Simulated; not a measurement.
# YP6LiCs2, HSE06: a self-consistent calculation at fixed positions

Program: an electronic-structure code (development build), plane waves with its own PAW datasets. The cell is a known structure type with other elements put in, at an estimated volume. It was generated, and needn't be a real material.

## Input

Lengths are in Å, energies in eV and positions fractional. Keys for the starting density, mixing and convergence are left out.

```yaml
crystal:
  lattice:
    - [0.0, 4.833062, 4.833062]
    - [4.833062, 0.0, 4.833062]
    - [4.833062, 4.833062, 0.0]
  atoms:
    - { symbol: "Y", position: [0.0, 0.0, 0.0] }
    - { symbol: P, position: [0.74954, 0.25046, 0.25046] }
    - { symbol: P, position: [0.25046, 0.74954, 0.25046] }
    - { symbol: P, position: [0.25046, 0.74954, 0.74954] }
    - { symbol: P, position: [0.74954, 0.25046, 0.74954] }
    - { symbol: P, position: [0.25046, 0.25046, 0.74954] }
    - { symbol: P, position: [0.74954, 0.74954, 0.25046] }
    - { symbol: Li, position: [0.5, 0.5, 0.5] }
    - { symbol: Cs, position: [0.25, 0.25, 0.25] }
    - { symbol: Cs, position: [0.75, 0.75, 0.75] }
kpoints:
  mp_grid: { grid: [2, 2, 2], shift: [0, 0, 0] }
magnetization:
  spin_polarized: false
scf:
  occupations: { method: fermi_dirac, width: 0.0257 }
hamiltonian:
  pseudopotentials: { kind: paw }
  xc: hse06
basis:
  ecutwfc: 420
```

## Result

The hybrid ran on the mesh above. Its free energy and density were then corrected to a 3×3×3 mesh, by adding the change that a PBE run showed between the two meshes.

- Free energy: -19936.5702 eV per cell, -1993.6570 eV per atom (its zero depends on the PAW datasets)
- Valence electrons: 62
- k-points at the start of the run: 3
- Spin: not polarised

Electrons near each atom are the smooth valence density's integral over a sphere (radii in Å: Y 1.40, P 1.39, Li 1.40, Cs 1.40). The spheres may overlap, only waves up to 11 Å⁻¹ are summed, and the values aren't ionic charges.

| Atom | Electrons |
|---|---|
| Y 1 | 9.82 |
| P 2 | 4.17 |
| P 3 | 4.17 |
| P 4 | 4.17 |
| P 5 | 4.17 |
| P 6 | 4.17 |
| P 7 | 4.17 |
| Li 8 | 3.40 |
| Cs 9 | 6.76 |
| Cs 10 | 6.76 |

Long-wave Fourier components of the smooth valence density, as its integral over the cell times exp(-iG·r), in electrons:

| h k l | d, Å | Re | Im |
|---|---|---|---|
| 0 0 1 | 5.581 | 6.09 | 0.00 |
| 0 1 0 | 5.581 | 6.09 | 0.00 |
| 1 0 0 | 5.581 | 6.09 | 0.00 |
| 1 1 1 | 5.581 | 6.09 | 0.00 |
| 0 1 1 | 4.833 | 5.76 | 0.00 |
| 1 0 1 | 4.833 | 5.76 | 0.00 |
| 1 1 0 | 4.833 | 5.76 | 0.00 |
| 0 1 -1 | 3.417 | 11.4 | 0.00 |
| 1 0 -1 | 3.417 | 11.4 | 0.00 |
| 1 1 2 | 3.417 | 11.4 | 0.00 |
| 1 -1 0 | 3.417 | 11.4 | 0.00 |
| 1 2 1 | 3.417 | 11.4 | 0.00 |
| 2 1 1 | 3.417 | 11.4 | 0.00 |
| 0 1 2 | 2.914 | 3.25 | 0.00 |

This state isn't known to be the ground state.
